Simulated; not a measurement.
# Mn6Zn2N2, a composed functional: a self-consistent calculation at fixed positions

Program: an electronic-structure code (development build), plane waves with its own PAW datasets. The cell is a slab in vacuum. It was generated, and needn't be a real material.

## Input

Lengths are in Å, energies in eV and positions fractional. Keys for the starting density, mixing and convergence are left out.

```yaml
crystal:
  lattice:
    - [3.91168, 0.0, 0.0]
    - [0.018696, 3.906843, 0.0]
    - [0.0, 0.0, 22.97011909]
  atoms:
    - { symbol: Mn, position: [0.013504, 0.484762, 0.3751925] }
    - { symbol: Mn, position: [0.957191, 0.479255, 0.54342634] }
    - { symbol: Mn, position: [0.503593, 0.976634, 0.37373977] }
    - { symbol: Mn, position: [0.509424, 0.027858, 0.54396736] }
    - { symbol: Mn, position: [0.51747, 0.490547, 0.46068905] }
    - { symbol: Mn, position: [0.481897, 0.499733, 0.6297961] }
    - { symbol: Zn, position: [0.003506, 0.026868, 0.45491601] }
    - { symbol: Zn, position: [0.999544, 0.007865, 0.62995403] }
    - { symbol: "N", position: [0.498798, 0.529304, 0.37004597] }
    - { symbol: "N", position: [0.5186, 0.506587, 0.5434022] }
kpoints:
  mp_grid: { grid: [5, 5, 1], shift: [0.5, 0.0, 0.0] }
magnetization:
  spin_polarized: false
scf:
  occupations: { method: fermi_dirac }
  lower_state_search: "off"
hamiltonian:
  pseudopotentials: { kind: paw }
  xc: { exchange: { pbe: 0.66, rpbe: 0.34 }, correlation: pbe }
efield:
  axis: 3
  dipole_correction: true
basis:
  ecutwfc: 420
```

## Result

- Free energy: -30808.5755 eV per cell, -3080.8575 eV per atom (its zero depends on the PAW datasets)
- Energy extrapolated to zero smearing: -30808.2149 eV per cell
- Valence electrons: 124
- k-points at the start of the run: 13
- Spin: not polarised

Electrons near each atom are the smooth valence density's integral over a sphere (radii in Å: Mn 1.40, Zn 1.40, N 1.02). The spheres may overlap, only waves up to 11 Å⁻¹ are summed, and the values aren't ionic charges.

| Atom | Electrons |
|---|---|
| Mn 1 | 14.73 |
| Mn 2 | 15.19 |
| Mn 3 | 14.91 |
| Mn 4 | 14.95 |
| Mn 5 | 14.87 |
| Mn 6 | 14.30 |
| Zn 7 | 11.40 |
| Zn 8 | 11.17 |
| N 9 | 5.04 |
| N 10 | 5.27 |

Long-wave Fourier components of the smooth valence density, as its integral over the cell times exp(-iG·r), in electrons:

| h k l | d, Å | Re | Im |
|---|---|---|---|
| 0 0 1 | 22.970 | -102 | -2.79 |
| 0 0 2 | 11.485 | 49.6 | 3.25 |
| 0 0 3 | 7.657 | 2.97 | -0.37 |
| 0 0 4 | 5.742 | -28.9 | -4.88 |
| 0 0 5 | 4.594 | 22.1 | 10.1 |
| 1 0 0 | 3.912 | -12.6 | 3.38 |
| 0 1 0 | 3.907 | -12.6 | -4.98 |
| 1 0 1 | 3.856 | 9.93 | -3.40 |
| 1 0 -1 | 3.856 | 10.9 | -4.21 |
| 0 1 1 | 3.852 | 12.2 | 5.38 |
| 0 1 -1 | 3.852 | 8.87 | 4.62 |
| 0 0 6 | 3.828 | 2.61 | -12.6 |
| 1 0 2 | 3.703 | -4.09 | 4.78 |
| 1 0 -2 | 3.703 | -6.49 | 4.59 |

This state isn't known to be the ground state.
